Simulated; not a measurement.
# SrSnHGa, r2SCAN: a self-consistent calculation at fixed positions

Program: an electronic-structure code (development build), plane waves with its own PAW datasets. The cell is strained, with displaced atoms. It was generated, and needn't be a real material.

## Input

Lengths are in Å, energies in eV and positions fractional. Keys for the starting density, mixing and convergence are left out.

```yaml
crystal:
  lattice:
    - [4.554926, -0.044257, -0.090617]
    - [-2.315791, 3.968618, 0.005013]
    - [-0.104934, -0.05388, 5.297311]
  atoms:
    - { symbol: Sr, position: [0.997172, 0.008533, 0.985202] }
    - { symbol: Sn, position: [0.313709, 0.674973, 0.451275] }
    - { symbol: H, position: [0.662828, 0.326498, 0.930263] }
    - { symbol: Ga, position: [0.664105, 0.327421, 0.615974] }
kpoints:
  mp_grid: { grid: [5, 5, 4], shift: [0.5, 0.5, 0.0] }
magnetization:
  spin_polarized: false
scf:
  occupations: { method: gaussian, width: 0.0107 }
  lower_state_search: "off"
hamiltonian:
  pseudopotentials: { kind: paw }
  xc: r2scan
basis:
  ecutwfc: 500
```

## Result

- Free energy: -13402.0572 eV per cell, -3350.5143 eV per atom (its zero depends on the PAW datasets)
- Energy extrapolated to zero smearing: -13402.0572 eV per cell
- Valence electrons: 38
- k-points at the start of the run: 51
- Spin: not polarised

Electrons near each atom are the smooth valence density's integral over a sphere (radii in Å: Sr 1.40, Sn 1.40, H 0.66, Ga 1.40). The spheres may overlap, only waves up to 11 Å⁻¹ are summed, and the values aren't ionic charges.

| Atom | Electrons |
|---|---|
| Sr 1 | 7.98 |
| Sn 2 | 12.30 |
| H 3 | 0.68 |
| Ga 4 | 12.12 |

Long-wave Fourier components of the smooth valence density, as its integral over the cell times exp(-iG·r), in electrons:

| h k l | d, Å | Re | Im |
|---|---|---|---|
| 0 0 1 | 5.293 | -11.4 | 5.14 |
| 1 -1 0 | 3.977 | -6.32 | -1.43 |
| 0 1 0 | 3.945 | -3.85 | -1.25 |
| 1 0 0 | 3.909 | -3.70 | 0.44 |
| 1 -1 -1 | 3.218 | 5.88 | 0.72 |
| 1 0 -1 | 3.214 | 19.5 | 4.11 |
| 0 1 -1 | 3.196 | 3.41 | -0.57 |
| 1 -1 1 | 3.143 | 20.7 | -1.71 |
| 0 1 1 | 3.132 | 19.4 | -3.29 |
| 1 0 1 | 3.079 | 3.09 | 0.18 |
| 0 0 2 | 2.647 | 11.1 | -3.07 |
| 1 -2 0 | 2.297 | 17.3 | 1.30 |
| 2 -1 0 | 2.276 | 17.1 | 2.04 |
| 1 1 0 | 2.258 | 17.1 | 0.76 |

This state isn't known to be the ground state.
